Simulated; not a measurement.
# CrCl2, HSE06: a self-consistent calculation at fixed positions

Program: an electronic-structure code (development build), plane waves with its own PAW datasets. The system is an isolated atom, molecule or cluster in a periodic box.

## Input

Lengths are in Å, energies in eV and positions fractional. Keys for the starting density, mixing and convergence are left out.

```yaml
crystal:
  lattice:
    - [14.198455, 0.0, 0.0]
    - [0.0, 14.198455, 0.0]
    - [0.0, 0.0, 14.198455]
  atoms:
    - { symbol: Cr, position: [0.5, 0.5, 0.5] }
    - { symbol: Cl, position: [0.5, 0.5, 0.660545557] }
    - { symbol: Cl, position: [0.5, 0.5, 0.339454443] }
kpoints:
  mp_grid: { grid: [1, 1, 1], shift: [0, 0, 0] }
magnetization:
  spin_polarized: false
scf:
  occupations: { method: fermi_dirac }
hamiltonian:
  pseudopotentials: { kind: paw }
  xc: hse06
basis:
  ecutwfc: 420
```

## Result

- Free energy: -5535.3961 eV per cell, -1845.1320 eV per atom (its zero depends on the PAW datasets)
- Valence electrons: 28
- k-points at the start of the run: 1
- Spin: not polarised

Electrons near each atom are the smooth valence density's integral over a sphere (radii in Å: Cr 1.40, Cl 1.28). The spheres may overlap, only waves up to 11 Å⁻¹ are summed, and the values aren't ionic charges.

| Atom | Electrons |
|---|---|
| Cr 1 | 12.76 |
| Cl 2 | 6.18 |
| Cl 3 | 6.18 |

Long-wave Fourier components of the smooth valence density, as its integral over the cell times exp(-iG·r), in electrons:

| h k l | d, Å | Re | Im |
|---|---|---|---|
| 0 0 1 | 14.198 | -20.7 | 0.00 |
| 0 1 0 | 14.198 | -27.2 | 0.00 |
| 1 0 0 | 14.198 | -27.2 | 0.00 |
| 0 1 1 | 10.040 | 20.2 | 0.00 |
| 0 1 -1 | 10.040 | 20.2 | 0.00 |
| 1 0 1 | 10.040 | 20.2 | 0.00 |
| 1 0 -1 | 10.040 | 20.2 | 0.00 |
| 1 1 0 | 10.040 | 26.5 | 0.00 |
| 1 -1 0 | 10.040 | 26.5 | 0.00 |
| 1 1 1 | 8.197 | -19.7 | 0.00 |
| 1 1 -1 | 8.197 | -19.7 | 0.00 |
| 1 -1 1 | 8.197 | -19.7 | 0.00 |
| 1 -1 -1 | 8.197 | -19.7 | 0.00 |
| 0 0 2 | 7.099 | 6.98 | 0.00 |

This state isn't known to be the ground state.
